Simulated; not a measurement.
# Zn4Ag4, r2SCAN: a self-consistent calculation at fixed positions

Program: an electronic-structure code (development build), plane waves with its own PAW datasets. The cell is a crystal's, with a point defect. It was generated, and needn't be a real material.

## Input

Lengths are in Å, energies in eV and positions fractional. Keys for the starting density, mixing and convergence are left out.

```yaml
crystal:
  lattice:
    - [6.409382, 3.22854, -0.037167]
    - [0.012824, 6.431431, -0.095108]
    - [0.005193, -0.047554, 3.264843]
  atoms:
    - { symbol: Zn, position: [0.001446, 0.968014, 0.938087] }
    - { symbol: Ag, position: [0.986324, 0.46473, 0.005971] }
    - { symbol: Ag, position: [0.475109, 0.286831, 0.004858] }
    - { symbol: Ag, position: [0.482738, 0.774115, 0.996986] }
    - { symbol: Zn, position: [0.324408, 0.073737, 0.641968] }
    - { symbol: Ag, position: [0.23682, 0.627691, 0.524545] }
    - { symbol: Zn, position: [0.754574, 0.34615, 0.411618] }
    - { symbol: Zn, position: [0.784154, 0.782564, 0.401501] }
kpoints:
  mp_grid: { grid: [3, 3, 6], shift: [0.5, 0.5, 0.5] }
magnetization:
  spin_polarized: false
scf:
  occupations: { method: fermi_dirac }
  lower_state_search: "off"
hamiltonian:
  pseudopotentials: { kind: paw }
  xc: r2scan
basis:
  ecutwfc: 500
```

## Result

- Free energy: -43716.2393 eV per cell, -5464.5299 eV per atom (its zero depends on the PAW datasets)
- Energy extrapolated to zero smearing: -43716.2133 eV per cell
- Valence electrons: 124
- k-points at the start of the run: 27
- Spin: not polarised

Electrons near each atom are the smooth valence density's integral over a sphere (radii in Å: Zn 1.40, Ag 1.40). The spheres may overlap, only waves up to 11 Å⁻¹ are summed, and the values aren't ionic charges.

| Atom | Electrons |
|---|---|
| Zn 1 | 11.16 |
| Ag 2 | 18.22 |
| Ag 3 | 18.21 |
| Ag 4 | 18.38 |
| Zn 5 | 11.69 |
| Ag 6 | 18.21 |
| Zn 7 | 11.22 |
| Zn 8 | 11.37 |

Long-wave Fourier components of the smooth valence density, as its integral over the cell times exp(-iG·r), in electrons:

| h k l | d, Å | Re | Im |
|---|---|---|---|
| 1 0 0 | 6.403 | -6.90 | -8.49 |
| 1 1 0 | 5.755 | -3.63 | 1.22 |
| 0 1 0 | 5.737 | -13.3 | 7.67 |
| 2 1 0 | 3.563 | 6.25 | -3.22 |
| 1 -1 0 | 3.550 | -12.8 | -4.84 |
| 0 0 1 | 3.264 | 14.9 | 1.84 |
| 1 2 0 | 3.215 | 9.95 | -8.73 |
| 2 0 0 | 3.201 | 12.4 | 18.1 |
| 1 0 1 | 2.912 | 12.0 | -0.21 |
| 1 0 -1 | 2.904 | -21.6 | 2.02 |
| 2 2 0 | 2.878 | 2.11 | 19.2 |
| 0 1 -1 | 2.871 | -0.27 | -17.8 |
| 1 1 -1 | 2.870 | -8.80 | -7.31 |
| 0 2 0 | 2.868 | -9.95 | 9.76 |

This state isn't known to be the ground state.
